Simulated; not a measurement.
# Au2BiSi2, a composed functional: a self-consistent calculation at fixed positions

Program: an electronic-structure code (development build), plane waves with its own PAW datasets. The cell is a known structure type with other elements put in, at an estimated volume. It was generated, and needn't be a real material.

## Input

Lengths are in Å, energies in eV and positions fractional. Keys for the starting density, mixing and convergence are left out.

```yaml
crystal:
  lattice:
    - [0.0, 4.313096, 0.0]
    - [4.313096, 0.0, 0.0]
    - [2.156548, 2.156548, -5.107396]
  atoms:
    - { symbol: Au, position: [0.75, 0.25, 0.5] }
    - { symbol: Au, position: [0.25, 0.75, 0.5] }
    - { symbol: Bi, position: [0.0, 0.0, 0.0] }
    - { symbol: Si, position: [0.38, 0.38, 0.24] }
    - { symbol: Si, position: [0.62, 0.62, 0.76] }
kpoints:
  mp_grid: { grid: [5, 5, 4], shift: [0.0, 0.0, 0.5] }
magnetization:
  spin_polarized: false
scf:
  occupations: { method: fermi_dirac }
  lower_state_search: "off"
hamiltonian:
  pseudopotentials: { kind: paw }
  xc: { exchange: r2scan, correlation: pbe }
basis:
  ecutwfc: 500
```

## Result

- Free energy: -40009.2819 eV per cell, -8001.8564 eV per atom (its zero depends on the PAW datasets)
- Energy extrapolated to zero smearing: -40009.2537 eV per cell
- Valence electrons: 61
- k-points at the start of the run: 30
- Spin: not polarised

Electrons near each atom are the smooth valence density's integral over a sphere (radii in Å: Au 1.40, Bi 1.40, Si 1.40). The spheres may overlap, only waves up to 11 Å⁻¹ are summed, and the values aren't ionic charges.

| Atom | Electrons |
|---|---|
| Au 1 | 18.05 |
| Au 2 | 18.05 |
| Bi 3 | 12.65 |
| Si 4 | 3.50 |
| Si 5 | 3.50 |

Long-wave Fourier components of the smooth valence density, as its integral over the cell times exp(-iG·r), in electrons:

| h k l | d, Å | Re | Im |
|---|---|---|---|
| 0 0 1 | 5.107 | -19.8 | 0.00 |
| 0 1 0 | 3.973 | 7.22 | 0.00 |
| 0 1 1 | 3.973 | 7.22 | 0.00 |
| 1 0 0 | 3.973 | 7.22 | 0.00 |
| 1 0 1 | 3.973 | 7.22 | 0.00 |
| 1 1 1 | 3.050 | -13.7 | 0.00 |
| 1 -1 0 | 3.050 | -13.7 | 0.00 |
| 0 1 2 | 2.672 | 7.71 | 0.00 |
| 0 1 -1 | 2.672 | 7.71 | 0.00 |
| 1 0 2 | 2.672 | 7.71 | 0.00 |
| 1 0 -1 | 2.672 | 7.71 | 0.00 |
| 1 1 0 | 2.619 | 27.3 | 0.00 |
| 1 1 2 | 2.619 | 27.3 | 0.00 |
| 1 -1 1 | 2.619 | 27.3 | 0.00 |

This state isn't known to be the ground state.
